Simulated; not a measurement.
# Cd4, a composed functional: a self-consistent calculation at fixed positions

Program: an electronic-structure code (development build), plane waves with its own PAW datasets. The cell is disordered. It was generated, and needn't be a real material.

## Input

Lengths are in Å, energies in eV and positions fractional. Keys for the starting density, mixing and convergence are left out.

```yaml
crystal:
  lattice:
    - [4.466111, 0.422578, -0.606189]
    - [-1.010282, 5.067189, 0.783431]
    - [0.739187, -0.077366, 3.964414]
  atoms:
    - { symbol: Cd, position: [0.979651, 0.857453, 0.254095] }
    - { symbol: Cd, position: [0.129589, 0.370606, 0.574247] }
    - { symbol: Cd, position: [0.476269, 0.939432, 0.691732] }
    - { symbol: Cd, position: [0.624387, 0.40341, 0.036578] }
kpoints:
  mp_grid: { grid: [4, 4, 5], shift: [0.5, 0.0, 0.5] }
magnetization:
  spin_polarized: false
scf:
  occupations: { method: gaussian, width: 0.0173 }
  lower_state_search: "off"
hamiltonian:
  pseudopotentials: { kind: paw }
  xc: { exchange: rpw86, correlation: vwn5 }
basis:
  ecutwfc: 420
```

## Result

- Free energy: -33426.6259 eV per cell, -8356.6565 eV per atom (its zero depends on the PAW datasets)
- Energy extrapolated to zero smearing: -33426.6256 eV per cell
- Valence electrons: 80
- k-points at the start of the run: 40
- Spin: not polarised

Electrons near each atom are the smooth valence density's integral over a sphere (radii in Å: Cd 1.40). The spheres may overlap, only waves up to 11 Å⁻¹ are summed, and the values aren't ionic charges.

| Atom | Electrons |
|---|---|
| Cd 1 | 18.79 |
| Cd 2 | 18.80 |
| Cd 3 | 18.80 |
| Cd 4 | 18.79 |

Long-wave Fourier components of the smooth valence density, as its integral over the cell times exp(-iG·r), in electrons:

| h k l | d, Å | Re | Im |
|---|---|---|---|
| 0 1 0 | 5.162 | 0.76 | -2.48 |
| 1 0 0 | 4.486 | -0.34 | -0.72 |
| 0 0 1 | 4.009 | -4.78 | 2.46 |
| 1 -1 0 | 3.618 | -0.25 | -6.76 |
| 0 1 1 | 3.331 | 1.38 | 0.86 |
| 1 1 0 | 3.194 | -5.04 | 2.47 |
| 1 0 1 | 3.081 | -3.05 | -0.81 |
| 0 1 -1 | 3.023 | -15.8 | -2.44 |
| 1 0 -1 | 2.905 | -22.8 | 37.3 |
| 1 -1 -1 | 2.716 | 25.5 | -3.38 |
| 1 -1 1 | 2.657 | -13.9 | -43.8 |
| 1 1 1 | 2.635 | 42.0 | -24.6 |
| 0 2 0 | 2.581 | 9.61 | 43.3 |
| 1 1 -1 | 2.380 | 9.62 | 22.2 |

This state isn't known to be the ground state.
